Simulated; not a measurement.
# Bi2Li2F7B, r2SCAN: a self-consistent calculation at fixed positions

Program: an electronic-structure code (development build), plane waves with its own PAW datasets. The cell is a crystal's, with a point defect. It was generated, and needn't be a real material.

## Input

Lengths are in Å, energies in eV and positions fractional. Keys for the starting density, mixing and convergence are left out.

```yaml
crystal:
  lattice:
    - [0.00352, 5.203561, 0.029442]
    - [5.200171, 0.00352, -0.012273]
    - [2.614949, 2.572107, -5.575692]
  atoms:
    - { symbol: Bi, position: [0.978841, 0.987885, 0.995447] }
    - { symbol: Bi, position: [0.761822, 0.256933, 0.492893] }
    - { symbol: Li, position: [0.538443, 0.492637, 0.003383] }
    - { symbol: Li, position: [0.205921, 0.763127, 0.50992] }
    - { symbol: F, position: [0.297717, 0.412677, 0.673232] }
    - { symbol: B, position: [0.160419, 0.240281, 0.176279] }
    - { symbol: F, position: [0.013135, 0.958792, 0.626129] }
    - { symbol: F, position: [0.689298, 0.627727, 0.156221] }
    - { symbol: F, position: [0.389451, 0.882308, 0.85511] }
    - { symbol: F, position: [0.586709, 0.000509, 0.365291] }
    - { symbol: F, position: [0.733237, 0.323987, 0.825243] }
    - { symbol: F, position: [0.070036, 0.683574, 0.343505] }
kpoints:
  mp_grid: { grid: [4, 4, 3], shift: [0.0, 0.5, 0.0] }
magnetization:
  spin_polarized: false
scf:
  occupations: { method: gaussian, width: 0.012 }
  lower_state_search: "off"
hamiltonian:
  pseudopotentials: { kind: paw }
  xc: r2scan
total_charge: 1
basis:
  ecutwfc: 500
```

## Result

- Free energy: -31065.4443 eV per cell, -2588.7870 eV per atom (its zero depends on the PAW datasets)
- Energy extrapolated to zero smearing: -31065.4439 eV per cell
- Valence electrons: 87
- k-points at the start of the run: 24
- Spin: not polarised

Electrons near each atom are the smooth valence density's integral over a sphere (radii in Å: Bi 1.40, Li 1.40, F 0.96, B 1.15). The spheres may overlap, only waves up to 11 Å⁻¹ are summed, and the values aren't ionic charges.

| Atom | Electrons |
|---|---|
| Bi 1 | 12.63 |
| Bi 2 | 12.56 |
| Li 3 | 3.87 |
| Li 4 | 5.14 |
| F 5 | 6.69 |
| B 6 | 2.19 |
| F 7 | 6.76 |
| F 8 | 6.77 |
| F 9 | 6.72 |
| F 10 | 6.72 |
| F 11 | 6.73 |
| F 12 | 6.73 |

Long-wave Fourier components of the smooth valence density, as its integral over the cell times exp(-iG·r), in electrons:

| h k l | d, Å | Re | Im |
|---|---|---|---|
| 0 0 1 | 5.584 | -4.07 | 3.62 |
| 1 0 0 | 4.737 | 7.85 | 11.0 |
| 0 1 1 | 4.723 | 13.2 | 10.1 |
| 0 1 0 | 4.706 | 10.3 | -2.63 |
| 1 0 1 | 4.696 | 7.41 | -2.20 |
| 1 1 1 | 3.681 | 2.41 | -0.67 |
| 1 -1 0 | 3.676 | -3.59 | -3.70 |
| 1 -1 -1 | 3.086 | 18.7 | -3.24 |
| 1 1 0 | 3.080 | 20.2 | 2.30 |
| 1 1 2 | 3.067 | 18.3 | -1.80 |
| 1 -1 1 | 3.054 | 15.8 | -0.90 |
| 1 0 -1 | 3.044 | -8.61 | 1.04 |
| 0 1 2 | 3.034 | 8.98 | 3.29 |
| 0 1 -1 | 3.020 | -7.31 | 3.89 |

This state isn't known to be the ground state.
